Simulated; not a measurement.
# SnGa, a composed functional: a self-consistent calculation at fixed positions

Program: an electronic-structure code (development build), plane waves with its own PAW datasets. The cell is a known structure type with other elements put in, at an estimated volume. It was generated, and needn't be a real material.

## Input

Lengths are in Å, energies in eV and positions fractional. Keys for the starting density, mixing and convergence are left out.

```yaml
crystal:
  lattice:
    - [0.0, 2.782034, 2.782034]
    - [2.782034, 0.0, 2.782034]
    - [2.782034, 2.782034, 0.0]
  atoms:
    - { symbol: Sn, position: [0.0, 0.0, 0.0] }
    - { symbol: Ga, position: [0.5, 0.5, 0.5] }
kpoints:
  mp_grid: { grid: [6, 6, 6], shift: [0.0, 0.0, 0.0] }
magnetization:
  spin_polarized: false
scf:
  occupations: { method: fermi_dirac }
  lower_state_search: "off"
hamiltonian:
  pseudopotentials: { kind: paw }
  xc:
    exchange: { pbe: { weight: 1.0, kappa: 1.294, mu: 0.152 } }
    correlation: lyp
basis:
  ecutwfc: 420
```

## Result

- Free energy: -9718.7113 eV per cell, -4859.3556 eV per atom (its zero depends on the PAW datasets)
- Energy extrapolated to zero smearing: -9718.6954 eV per cell
- Valence electrons: 27
- k-points at the start of the run: 16
- Spin: not polarised

Electrons near each atom are the smooth valence density's integral over a sphere (radii in Å: Sn 1.40, Ga 1.40). The spheres may overlap, only waves up to 11 Å⁻¹ are summed, and the values aren't ionic charges.

| Atom | Electrons |
|---|---|
| Sn 1 | 12.30 |
| Ga 2 | 12.05 |

Long-wave Fourier components of the smooth valence density, as its integral over the cell times exp(-iG·r), in electrons:

| h k l | d, Å | Re | Im |
|---|---|---|---|
| 0 0 1 | 3.212 | -0.80 | 0.00 |
| 0 1 0 | 3.212 | -0.80 | 0.00 |
| 1 0 0 | 3.212 | -0.80 | 0.00 |
| 1 1 1 | 3.212 | -0.80 | 0.00 |
| 0 1 1 | 2.782 | 16.3 | 0.00 |
| 1 0 1 | 2.782 | 16.3 | 0.00 |
| 1 1 0 | 2.782 | 16.3 | 0.00 |
| 0 1 -1 | 1.967 | 11.9 | 0.00 |
| 1 0 -1 | 1.967 | 11.9 | 0.00 |
| 1 1 2 | 1.967 | 11.9 | 0.00 |
| 1 2 1 | 1.967 | 11.9 | 0.00 |
| 1 -1 0 | 1.967 | 11.9 | 0.00 |
| 2 1 1 | 1.967 | 11.9 | 0.00 |
| 0 1 2 | 1.678 | -1.96 | 0.00 |

This state isn't known to be the ground state.
